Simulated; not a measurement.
# LiPdF6, r2SCAN: a self-consistent calculation at fixed positions

Program: an electronic-structure code (development build), plane waves with its own PAW datasets. The cell is a known structure type with other elements put in, at an estimated volume. It was generated, and needn't be a real material.

## Input

Lengths are in Å, energies in eV and positions fractional. Keys for the starting density, mixing and convergence are left out.

```yaml
crystal:
  lattice:
    - [3.388545, 1.956379, 2.20448]
    - [-3.388545, 1.956379, 2.20448]
    - [0.0, -3.912757, 2.20448]
  atoms:
    - { symbol: Li, position: [0.5, 0.5001, 0.5] }
    - { symbol: Pd, position: [0.0, 0.0, 0.0] }
    - { symbol: F, position: [0.2787, 0.2787, 0.9493] }
    - { symbol: F, position: [0.9493, 0.2787, 0.2787] }
    - { symbol: F, position: [0.2787, 0.9493, 0.2787] }
    - { symbol: F, position: [0.0507, 0.7213, 0.7213] }
    - { symbol: F, position: [0.7213, 0.7213, 0.0507] }
    - { symbol: F, position: [0.7213, 0.0507, 0.7213] }
kpoints:
  mp_grid: { grid: [4, 4, 4], shift: [0.0, 0.0, 0.0] }
magnetization:
  spin_polarized: false
scf:
  occupations: { method: gaussian, width: 0.0493 }
  lower_state_search: "off"
hamiltonian:
  pseudopotentials: { kind: paw }
  xc: r2scan
basis:
  ecutwfc: 500
```

## Result

- Free energy: -12041.3750 eV per cell, -1505.1719 eV per atom (its zero depends on the PAW datasets)
- Energy extrapolated to zero smearing: -12041.3703 eV per cell
- Valence electrons: 63
- k-points at the start of the run: 24
- Spin: not polarised

Electrons near each atom are the smooth valence density's integral over a sphere (radii in Å: Li 1.40, Pd 1.40, F 0.96). The spheres may overlap, only waves up to 11 Å⁻¹ are summed, and the values aren't ionic charges.

| Atom | Electrons |
|---|---|
| Li 1 | 2.22 |
| Pd 2 | 21.30 |
| F 3 | 6.86 |
| F 4 | 6.86 |
| F 5 | 6.86 |
| F 6 | 6.86 |
| F 7 | 6.86 |
| F 8 | 6.86 |

Long-wave Fourier components of the smooth valence density, as its integral over the cell times exp(-iG·r), in electrons:

| h k l | d, Å | Re | Im |
|---|---|---|---|
| 0 0 1 | 4.390 | 19.3 | 0.00 |
| 1 0 0 | 4.390 | 19.3 | 0.00 |
| 0 1 0 | 4.390 | 19.3 | 0.00 |
| 1 0 -1 | 3.389 | 14.5 | 0.00 |
| 0 1 -1 | 3.389 | 14.5 | 0.00 |
| 1 -1 0 | 3.389 | 14.5 | 0.00 |
| 1 1 0 | 2.881 | 5.55 | 0.00 |
| 0 1 1 | 2.881 | 5.55 | 0.00 |
| 1 0 1 | 2.881 | 5.55 | 0.00 |
| 1 1 -1 | 2.682 | 20.0 | 0.00 |
| 1 -1 -1 | 2.682 | 20.0 | 0.00 |
| 1 -1 1 | 2.682 | 20.0 | 0.00 |
| 1 1 1 | 2.204 | -19.6 | 0.00 |
| 0 0 2 | 2.195 | 0.41 | 0.00 |

This state isn't known to be the ground state.
